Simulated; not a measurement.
# Ti2O4Fe2, PBE +U: a self-consistent calculation at fixed positions

Program: an electronic-structure code (development build), plane waves with its own PAW datasets. The cell is a known structure type with other elements put in, at an estimated volume. It was generated, and needn't be a real material.

## Input

Lengths are in Å, energies in eV and positions fractional. Keys for the starting density, mixing and convergence are left out.

```yaml
crystal:
  lattice:
    - [0.7431854, 0.19497066, -5.01414717]
    - [0.7431854, -2.83284689, 0.0]
    - [5.02749436, 1.31893811, 2.50707358]
  atoms:
    - { symbol: Ti, position: [0.0, 0.5, 0.5], spin: 1.0 }
    - { symbol: Ti, position: [0.5, 0.0, 0.5], spin: 1.0 }
    - { symbol: O, position: [0.11, 0.0, 0.33], spin: 0.0 }
    - { symbol: O, position: [0.61, 0.5, 0.33], spin: 0.0 }
    - { symbol: O, position: [0.39, 0.5, 0.67], spin: 0.0 }
    - { symbol: O, position: [0.89, 0.0, 0.67], spin: 0.0 }
    - { symbol: Fe, position: [0.0, 0.0, 0.0], spin: 4.0 }
    - { symbol: Fe, position: [0.5, 0.5, 0.0], spin: 4.0 }
kpoints:
  mp_grid: { grid: [4, 6, 3], shift: [0.5, 0.5, 0.0] }
magnetization:
  spin_polarized: true
scf:
  occupations: { method: fermi_dirac }
hamiltonian:
  pseudopotentials: { kind: paw }
  xc: pbe
  hubbard:
    projectors: all-electron-ortho-atomic
    sites:
      - { species: Fe, l: d, u_eff: 6.85 }
      - { species: Ti, l: d, u_eff: 1.15 }
      - { species: O, l: p, u_eff: 6.13 }
basis:
  ecutwfc: 420
```

## Result

- Free energy: -16217.1730 eV per cell, -2027.1466 eV per atom (its zero depends on the PAW datasets)
- Energy extrapolated to zero smearing: -16217.1189 eV per cell
- Valence electrons: 80
- k-points at the start of the run: 36 (the crystal's symmetry wasn't imposed)
- Spin: collinear
- Total spin moment of the cell: about 4.5 μB

Electrons near each atom are the smooth valence density's integral over a sphere (radii in Å: Ti 1.40, O 0.95, Fe 1.40). The spheres may overlap, only waves up to 11 Å⁻¹ are summed, and the values aren't ionic charges. The spin moments are the program's own, from other spheres that don't overlap.

| Atom | Electrons | Spin moment, μB |
|---|---|---|
| Ti 1 | 12.41 | -0.59 |
| Ti 2 | 12.41 | -0.59 |
| O 3 | 6.03 | 0.00 |
| O 4 | 6.03 | 0.00 |
| O 5 | 6.03 | 0.00 |
| O 6 | 6.03 | 0.00 |
| Fe 7 | 16.03 | 2.80 |
| Fe 8 | 16.03 | 2.80 |

Long-wave Fourier components of the smooth valence density, as its integral over the cell times exp(-iG·r), in electrons:

| h k l | d, Å | Re | Im |
|---|---|---|---|
| 0 0 1 | 5.517 | -2.30 | 0.00 |
| 0 0 2 | 2.759 | 26.2 | 0.00 |
| 1 1 0 | 2.507 | 20.0 | 0.00 |
| 1 -1 0 | 2.507 | 20.0 | 0.00 |
| 2 0 -1 | 2.507 | 20.1 | 0.00 |
| 1 -1 -1 | 2.425 | 34.6 | 0.00 |
| 1 1 -1 | 2.425 | 34.6 | 0.00 |
| 2 0 0 | 2.425 | 34.7 | 0.00 |
| 1 1 1 | 2.163 | 15.9 | 0.00 |
| 1 -1 1 | 2.163 | 15.9 | 0.00 |
| 2 0 -2 | 2.163 | 15.9 | 0.00 |
| 1 -1 -2 | 2.013 | -4.79 | 0.00 |
| 2 0 1 | 2.013 | -4.79 | 0.00 |
| 1 1 -2 | 2.013 | -4.79 | 0.00 |

This state isn't known to be the ground state.
